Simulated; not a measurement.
# Pd3Lu, RPBE with spin-orbit coupling: a self-consistent calculation at fixed positions

Program: an electronic-structure code (development build), plane waves with its own PAW datasets. The cell matches entry 1523778 of the Crystallography Open Database, at 1.038 times its volume per atom.

## Input

Lengths are in Å, energies in eV and positions fractional. Keys for the starting density, mixing and convergence are left out.

```yaml
crystal:
  lattice:
    - [4.08616735, 0.0, 0.0]
    - [0.0, 4.08616735, 0.0]
    - [0.0, 0.0, 4.08616735]
  atoms:
    - { symbol: Pd, position: [0.0, 0.5, 0.5], spin: 1, spin_axis: [0.0, 0.0, 1.0] }
    - { symbol: Pd, position: [0.5, 0.0, 0.5], spin: 1, spin_axis: [0.0, 0.0, 1.0] }
    - { symbol: Pd, position: [0.5, 0.5, 0.0], spin: 1, spin_axis: [0.0, 0.0, 1.0] }
    - { symbol: Lu, position: [0.0, 0.0, 0.0] }
kpoints:
  mp_grid: { grid: [5, 5, 5], shift: [0.0, 0.0, 0.0] }
magnetization:
  noncollinear: true
  spin_orbit: true
scf:
  occupations: { method: gaussian, width: 0.1005 }
hamiltonian:
  pseudopotentials: { kind: paw_fr }
  xc: rpbe
basis:
  ecutwfc: 420
```

## Result

- Free energy: -35713.1813 eV per cell, -8928.2953 eV per atom (its zero depends on the PAW datasets)
- Energy extrapolated to zero smearing: -35713.1725 eV per cell
- Valence electrons: 79
- k-points at the start of the run: 18
- Spin: spinor wavefunctions, with every site's spin moment under 0.01 μB

Electrons near each atom are the smooth valence density's integral over a sphere (radii in Å: Pd 1.40, Lu 1.40). The spheres may overlap, only waves up to 11 Å⁻¹ are summed, and the values aren't ionic charges.

| Atom | Electrons |
|---|---|
| Pd 1 | 17.33 |
| Pd 2 | 17.33 |
| Pd 3 | 17.33 |
| Lu 4 | 23.02 |

Long-wave Fourier components of the smooth valence density, as its integral over the cell times exp(-iG·r), in electrons:

| h k l | d, Å | Re | Im |
|---|---|---|---|
| 0 0 1 | 4.086 | 5.79 | 0.00 |
| 0 1 0 | 4.086 | 5.79 | 0.00 |
| 1 0 0 | 4.086 | 5.79 | 0.00 |
| 0 1 1 | 2.889 | 5.50 | 0.00 |
| 0 1 -1 | 2.889 | 5.50 | 0.00 |
| 1 0 1 | 2.889 | 5.50 | 0.00 |
| 1 0 -1 | 2.889 | 5.50 | 0.00 |
| 1 1 0 | 2.889 | 5.50 | 0.00 |
| 1 -1 0 | 2.889 | 5.50 | 0.00 |
| 1 1 1 | 2.359 | 42.2 | 0.00 |
| 1 1 -1 | 2.359 | 42.2 | 0.00 |
| 1 -1 1 | 2.359 | 42.2 | 0.00 |
| 1 -1 -1 | 2.359 | 42.2 | 0.00 |
| 0 0 2 | 2.043 | 35.7 | 0.00 |

This state isn't known to be the ground state.
